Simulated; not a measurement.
# Cr4O6, HSE06: a self-consistent calculation at fixed positions

Program: an electronic-structure code (development build), plane waves with its own PAW datasets. The cell matches entry 9014067 of the Crystallography Open Database, at 0.971 times its volume per atom.

## Input

Lengths are in Å, energies in eV and positions fractional. Keys for the starting density, mixing and convergence are left out.

```yaml
crystal:
  lattice:
    - [2.292229, 3.970256, 0.0]
    - [-2.292229, 3.970256, 0.0]
    - [0.0, -2.646834, 4.252019]
  atoms:
    - { symbol: Cr, position: [0.3447, 0.3447, 0.0341] }
    - { symbol: Cr, position: [0.1553, 0.1553, 0.4659] }
    - { symbol: Cr, position: [0.6553, 0.6553, 0.9659] }
    - { symbol: Cr, position: [0.8447, 0.8447, 0.5341] }
    - { symbol: O, position: [0.5705, 0.9295, 0.75] }
    - { symbol: O, position: [0.25, 0.5705, 0.75] }
    - { symbol: O, position: [0.9295, 0.25, 0.75] }
    - { symbol: O, position: [0.4295, 0.0705, 0.25] }
    - { symbol: O, position: [0.75, 0.4295, 0.25] }
    - { symbol: O, position: [0.0705, 0.75, 0.25] }
kpoints:
  mp_grid: { grid: [3, 3, 3], shift: [0, 0, 0] }
magnetization:
  spin_polarized: false
scf:
  occupations: { method: methfessel_paxton, width: 0.0114 }
hamiltonian:
  pseudopotentials: { kind: paw }
  xc: hse06
basis:
  ecutwfc: 420
```

## Result

The hybrid ran on the mesh above. Its free energy and density were then corrected to a 5×5×4 mesh, by adding the change that a PBE run showed between the two meshes.

- Free energy: -16905.1322 eV per cell, -1690.5132 eV per atom (its zero depends on the PAW datasets)
- Valence electrons: 92
- k-points at the start of the run: 6
- Spin: not polarised

Electrons near each atom are the smooth valence density's integral over a sphere (radii in Å: Cr 1.40, O 0.95). The spheres may overlap, only waves up to 11 Å⁻¹ are summed, and the values aren't ionic charges.

| Atom | Electrons |
|---|---|
| Cr 1 | 15.76 |
| Cr 2 | 15.76 |
| Cr 3 | 15.76 |
| Cr 4 | 15.76 |
| O 5 | 5.99 |
| O 6 | 5.99 |
| O 7 | 5.99 |
| O 8 | 5.99 |
| O 9 | 5.99 |
| O 10 | 5.99 |

Long-wave Fourier components of the smooth valence density, as its integral over the cell times exp(-iG·r), in electrons:

| h k l | d, Å | Re | Im |
|---|---|---|---|
| 1 0 -1 | 3.371 | -16.2 | 0.00 |
| 0 1 -1 | 3.371 | -16.2 | 0.00 |
| 1 1 0 | 3.371 | -16.2 | 0.00 |
| 0 1 1 | 2.486 | -22.4 | 0.00 |
| 1 0 1 | 2.486 | -22.4 | 0.00 |
| 1 1 -2 | 2.486 | -22.4 | 0.00 |
| 1 2 -1 | 2.292 | 19.5 | 0.00 |
| 1 -1 0 | 2.292 | 19.5 | 0.00 |
| 2 1 -1 | 2.292 | 19.5 | 0.00 |
| 0 0 2 | 2.126 | 5.82 | 0.00 |
| 1 -1 1 | 2.018 | -15.9 | 0.00 |
| 1 -1 -1 | 2.018 | 15.9 | 0.00 |
| 2 1 -2 | 2.018 | -15.9 | 0.00 |
| 1 2 0 | 2.018 | -15.9 | 0.00 |

This state isn't known to be the ground state.
